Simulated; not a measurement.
# F5NaMnCs2, r2SCAN: a self-consistent calculation at fixed positions

Program: an electronic-structure code (development build), plane waves with its own PAW datasets. The cell is a crystal's, with a point defect. It was generated, and needn't be a real material.

## Input

Lengths are in Å, energies in eV and positions fractional. Keys for the starting density, mixing and convergence are left out.

```yaml
crystal:
  lattice:
    - [-0.065343, 4.287481, 4.235043]
    - [4.405487, -0.105331, 4.275031]
    - [4.353237, 4.275219, -0.053081]
  atoms:
    - { symbol: F, position: [0.813294, 0.191442, 0.213721] }
    - { symbol: F, position: [0.208447, 0.770824, 0.800014] }
    - { symbol: F, position: [0.808209, 0.265743, 0.744561] }
    - { symbol: F, position: [0.200253, 0.230752, 0.801474] }
    - { symbol: F, position: [0.772741, 0.78912, 0.195649] }
    - { symbol: Na, position: [0.512172, 0.496276, 0.493036] }
    - { symbol: Mn, position: [0.013061, 0.006258, 0.971965] }
    - { symbol: Cs, position: [0.261799, 0.26921, 0.229987] }
    - { symbol: Cs, position: [0.748857, 0.772162, 0.740189] }
kpoints:
  mp_grid: { grid: [4, 4, 4], shift: [0.0, 0.5, 0.0] }
magnetization:
  spin_polarized: false
scf:
  occupations: { method: fermi_dirac }
  lower_state_search: "off"
hamiltonian:
  pseudopotentials: { kind: paw }
  xc: r2scan
basis:
  ecutwfc: 500
```

## Result

- Free energy: -20820.2684 eV per cell, -2313.3632 eV per atom (its zero depends on the PAW datasets)
- Energy extrapolated to zero smearing: -20820.1376 eV per cell
- Valence electrons: 77
- k-points at the start of the run: 32
- Spin: not polarised

Electrons near each atom are the smooth valence density's integral over a sphere (radii in Å: F 0.96, Na 1.40, Mn 1.40, Cs 1.40). The spheres may overlap, only waves up to 11 Å⁻¹ are summed, and the values aren't ionic charges.

| Atom | Electrons |
|---|---|
| F 1 | 6.76 |
| F 2 | 6.78 |
| F 3 | 6.76 |
| F 4 | 6.80 |
| F 5 | 6.74 |
| Na 6 | 8.20 |
| Mn 7 | 15.79 |
| Cs 8 | 6.71 |
| Cs 9 | 6.71 |

Long-wave Fourier components of the smooth valence density, as its integral over the cell times exp(-iG·r), in electrons:

| h k l | d, Å | Re | Im |
|---|---|---|---|
| 0 1 0 | 5.089 | 10.2 | -7.10 |
| 1 0 0 | 5.025 | 14.1 | 5.79 |
| 0 0 1 | 5.010 | 12.8 | 8.38 |
| 1 1 1 | 4.927 | 11.2 | 6.80 |
| 0 1 1 | 4.411 | 17.1 | 0.59 |
| 1 0 1 | 4.332 | 28.6 | 2.07 |
| 1 1 0 | 4.281 | 16.1 | -2.73 |
| 1 -1 0 | 3.133 | 20.2 | 4.38 |
| 0 1 -1 | 3.079 | 18.9 | -0.48 |
| 1 0 -1 | 3.077 | 9.34 | -6.94 |
| 1 2 1 | 3.067 | 7.23 | -4.83 |
| 1 1 2 | 3.050 | 18.6 | 5.69 |
| 2 1 1 | 3.013 | 19.5 | 0.56 |
| 0 2 1 | 2.671 | -4.41 | -6.15 |

This state isn't known to be the ground state.
